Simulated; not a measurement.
# I2Na2O4F3, r2SCAN: a self-consistent calculation at fixed positions

Program: an electronic-structure code (development build), plane waves with its own PAW datasets. The cell is a crystal's, with a point defect. It was generated, and needn't be a real material.

## Input

Lengths are in Å, energies in eV and positions fractional. Keys for the starting density, mixing and convergence are left out.

```yaml
crystal:
  lattice:
    - [3.458386, 3.608294, -0.167697]
    - [3.457398, -3.607353, 0.077854]
    - [0.09531, 0.248144, -6.988913]
  atoms:
    - { symbol: I, position: [0.547358, 0.442367, 0.761743] }
    - { symbol: I, position: [0.433374, 0.515115, 0.242535] }
    - { symbol: Na, position: [0.013281, 0.997501, 0.005986] }
    - { symbol: Na, position: [0.988683, 0.993947, 0.496952] }
    - { symbol: O, position: [0.676022, 0.33399, 0.94199] }
    - { symbol: O, position: [0.315636, 0.677273, 0.432203] }
    - { symbol: O, position: [0.293914, 0.68213, 0.083309] }
    - { symbol: O, position: [0.66311, 0.31494, 0.568475] }
    - { symbol: F, position: [0.740136, 0.812508, 0.24255] }
    - { symbol: F, position: [0.153552, 0.264394, 0.242885] }
    - { symbol: F, position: [0.810929, 0.753702, 0.749899] }
kpoints:
  mp_grid: { grid: [4, 4, 3], shift: [0.5, 0.0, 0.5] }
magnetization:
  spin_polarized: false
scf:
  occupations: { method: fermi_dirac, width: 0.0302 }
  lower_state_search: "off"
hamiltonian:
  pseudopotentials: { kind: paw }
  xc: r2scan
total_charge: 1
basis:
  ecutwfc: 500
```

## Result

- Free energy: -22732.1703 eV per cell, -2066.5609 eV per atom (its zero depends on the PAW datasets)
- Energy extrapolated to zero smearing: -22732.1703 eV per cell
- Valence electrons: 96
- k-points at the start of the run: 24
- Spin: not polarised

Electrons near each atom are the smooth valence density's integral over a sphere (radii in Å: I 1.40, Na 1.40, O 0.95, F 0.96). The spheres may overlap, only waves up to 11 Å⁻¹ are summed, and the values aren't ionic charges.

| Atom | Electrons |
|---|---|
| I 1 | 17.41 |
| I 2 | 17.29 |
| Na 3 | 8.32 |
| Na 4 | 8.30 |
| O 5 | 6.06 |
| O 6 | 6.01 |
| O 7 | 6.01 |
| O 8 | 6.07 |
| F 9 | 6.74 |
| F 10 | 6.84 |
| F 11 | 6.73 |

Long-wave Fourier components of the smooth valence density, as its integral over the cell times exp(-iG·r), in electrons:

| h k l | d, Å | Re | Im |
|---|---|---|---|
| 0 0 1 | 6.975 | 2.25 | -8.39 |
| 0 1 0 | 4.991 | -17.7 | 3.43 |
| 1 0 0 | 4.985 | -12.6 | 4.88 |
| 1 0 1 | 4.191 | -21.5 | -2.86 |
| 0 1 -1 | 4.115 | -8.39 | 0.77 |
| 0 1 1 | 4.004 | 4.98 | -1.66 |
| 1 0 -1 | 3.932 | 20.4 | 1.36 |
| 1 -1 0 | 3.601 | 35.4 | 1.41 |
| 0 0 2 | 3.487 | -12.6 | -1.80 |
| 1 1 0 | 3.457 | 38.8 | 7.42 |
| 1 -1 1 | 3.295 | 26.8 | -6.16 |
| 1 1 1 | 3.131 | 0.21 | 3.08 |
| 1 -1 -1 | 3.113 | -23.6 | 2.68 |
| 1 1 -1 | 3.065 | 1.12 | -5.95 |

This state isn't known to be the ground state.
